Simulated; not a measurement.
# N4P2Li2, a composed functional: a self-consistent calculation at fixed positions

Program: an electronic-structure code (development build), plane waves with its own PAW datasets. The cell matches entry 1540914 of the Crystallography Open Database, at 1.018 times its volume per atom.

## Input

Lengths are in Å, energies in eV and positions fractional. Keys for the starting density, mixing and convergence are left out.

```yaml
crystal:
  lattice:
    - [0.0, 4.602, 0.0]
    - [4.602, 0.0, 0.0]
    - [2.301, 2.301, -3.580004]
  atoms:
    - { symbol: "N", position: [0.375, 0.2949, 0.75] }
    - { symbol: "N", position: [0.7051, 0.125, 0.25] }
    - { symbol: "N", position: [0.875, 0.9551, 0.75] }
    - { symbol: "N", position: [0.0449, 0.625, 0.25] }
    - { symbol: P, position: [0.0, 0.0, 0.0] }
    - { symbol: P, position: [0.75, 0.25, 0.5] }
    - { symbol: Li, position: [0.5, 0.5, 0.0] }
    - { symbol: Li, position: [0.25, 0.75, 0.5] }
kpoints:
  mp_grid: { grid: [3, 3, 3], shift: [0, 0, 0] }
magnetization:
  spin_polarized: false
scf:
  occupations: { method: gaussian, width: 0.0162 }
hamiltonian:
  pseudopotentials: { kind: paw }
  xc:
    exchange: hjs_pbesol
    correlation: pbesol
    exx: { coeff: 0.156, omega: 0.3 }
basis:
  ecutwfc: 420
```

## Result

The hybrid ran on the mesh above. Its free energy and density were then corrected to a 5×5×5 mesh, by adding the change that a PBEsol run showed between the two meshes.

- Free energy: -3418.2699 eV per cell, -427.2837 eV per atom (its zero depends on the PAW datasets)
- Valence electrons: 36
- k-points at the start of the run: 6
- Spin: not polarised

Electrons near each atom are the smooth valence density's integral over a sphere (radii in Å: N 1.02, P 1.39, Li 1.40). The spheres may overlap, only waves up to 11 Å⁻¹ are summed, and the values aren't ionic charges.

| Atom | Electrons |
|---|---|
| N 1 | 5.32 |
| N 2 | 5.32 |
| N 3 | 5.32 |
| N 4 | 5.32 |
| P 5 | 7.52 |
| P 6 | 7.52 |
| Li 7 | 3.25 |
| Li 8 | 3.25 |

Long-wave Fourier components of the smooth valence density, as its integral over the cell times exp(-iG·r), in electrons:

| h k l | d, Å | Re | Im |
|---|---|---|---|
| 0 1 0 | 3.871 | 3.03 | -3.03 |
| 0 1 1 | 3.871 | 3.03 | 3.03 |
| 1 0 0 | 3.871 | 3.03 | 3.03 |
| 1 0 1 | 3.871 | 3.03 | -3.03 |
| 1 1 0 | 2.408 | 4.99 | 9.99 |
| 1 1 2 | 2.408 | 4.99 | -9.99 |
| 1 -1 1 | 2.408 | 4.99 | 9.99 |
| 1 -1 -1 | 2.408 | 4.99 | -9.99 |
| 0 2 1 | 2.301 | -3.48 | 0.00 |
| 2 0 1 | 2.301 | -3.48 | 0.00 |
| 0 1 2 | 2.119 | -2.74 | 2.74 |
| 0 1 -1 | 2.119 | -2.74 | -2.74 |
| 1 0 2 | 2.119 | -2.74 | -2.74 |
| 1 0 -1 | 2.119 | -2.74 | 2.74 |

This state isn't known to be the ground state.
